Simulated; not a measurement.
# CsAsP2Zn4, r2SCAN: a self-consistent calculation at fixed positions

Program: an electronic-structure code (development build), plane waves with its own PAW datasets. The cell is a crystal's, with a point defect. It was generated, and needn't be a real material.

## Input

Lengths are in Å, energies in eV and positions fractional. Keys for the starting density, mixing and convergence are left out.

```yaml
crystal:
  lattice:
    - [4.152873, -0.009906, 0.027012]
    - [-0.009906, 4.075877, 0.092393]
    - [0.068319, 0.233682, 10.638737]
  atoms:
    - { symbol: Cs, position: [0.987543, 0.987258, 0.498992] }
    - { symbol: As, position: [0.521438, 0.492868, 0.286906] }
    - { symbol: P, position: [0.518974, 0.497247, 0.723218] }
    - { symbol: P, position: [0.991352, 0.972484, 0.002597] }
    - { symbol: Zn, position: [0.973541, 0.479737, 0.170256] }
    - { symbol: Zn, position: [0.523765, 0.035792, 0.155021] }
    - { symbol: Zn, position: [0.994069, 0.498559, 0.848313] }
    - { symbol: Zn, position: [0.481801, 0.006961, 0.840641] }
kpoints:
  mp_grid: { grid: [4, 5, 2], shift: [0.0, 0.5, 0.0] }
magnetization:
  spin_polarized: false
scf:
  occupations: { method: fermi_dirac, width: 0.0828 }
  lower_state_search: "off"
hamiltonian:
  pseudopotentials: { kind: paw }
  xc: r2scan
basis:
  ecutwfc: 500
```

## Result

- Free energy: -25374.2235 eV per cell, -3171.7779 eV per atom (its zero depends on the PAW datasets)
- Energy extrapolated to zero smearing: -25374.2232 eV per cell
- Valence electrons: 82
- k-points at the start of the run: 22
- Spin: not polarised

Electrons near each atom are the smooth valence density's integral over a sphere (radii in Å: Cs 1.40, As 1.40, P 1.39, Zn 1.40). The spheres may overlap, only waves up to 11 Å⁻¹ are summed, and the values aren't ionic charges.

| Atom | Electrons |
|---|---|
| Cs 1 | 6.70 |
| As 2 | 14.32 |
| P 3 | 4.57 |
| P 4 | 4.55 |
| Zn 5 | 11.35 |
| Zn 6 | 11.29 |
| Zn 7 | 11.22 |
| Zn 8 | 11.25 |

Long-wave Fourier components of the smooth valence density, as its integral over the cell times exp(-iG·r), in electrons:

| h k l | d, Å | Re | Im |
|---|---|---|---|
| 0 0 1 | 10.630 | 17.4 | -10.2 |
| 0 0 2 | 5.315 | -22.8 | 5.41 |
| 1 0 0 | 4.153 | -7.21 | 4.87 |
| 0 1 0 | 4.073 | -7.56 | -3.61 |
| 1 0 1 | 3.885 | 5.50 | 8.37 |
| 0 1 1 | 3.861 | -1.10 | 7.58 |
| 1 0 -1 | 3.851 | -3.25 | -7.24 |
| 0 1 -1 | 3.748 | 4.55 | -11.0 |
| 0 0 3 | 3.543 | -28.9 | 8.66 |
| 0 1 2 | 3.305 | 16.0 | -2.40 |
| 1 0 2 | 3.293 | 19.1 | -5.03 |
| 1 0 -2 | 3.252 | 13.8 | 0.79 |
| 0 1 -2 | 3.165 | 19.3 | 7.54 |
| 1 -1 0 | 2.915 | -17.0 | -4.75 |

This state isn't known to be the ground state.
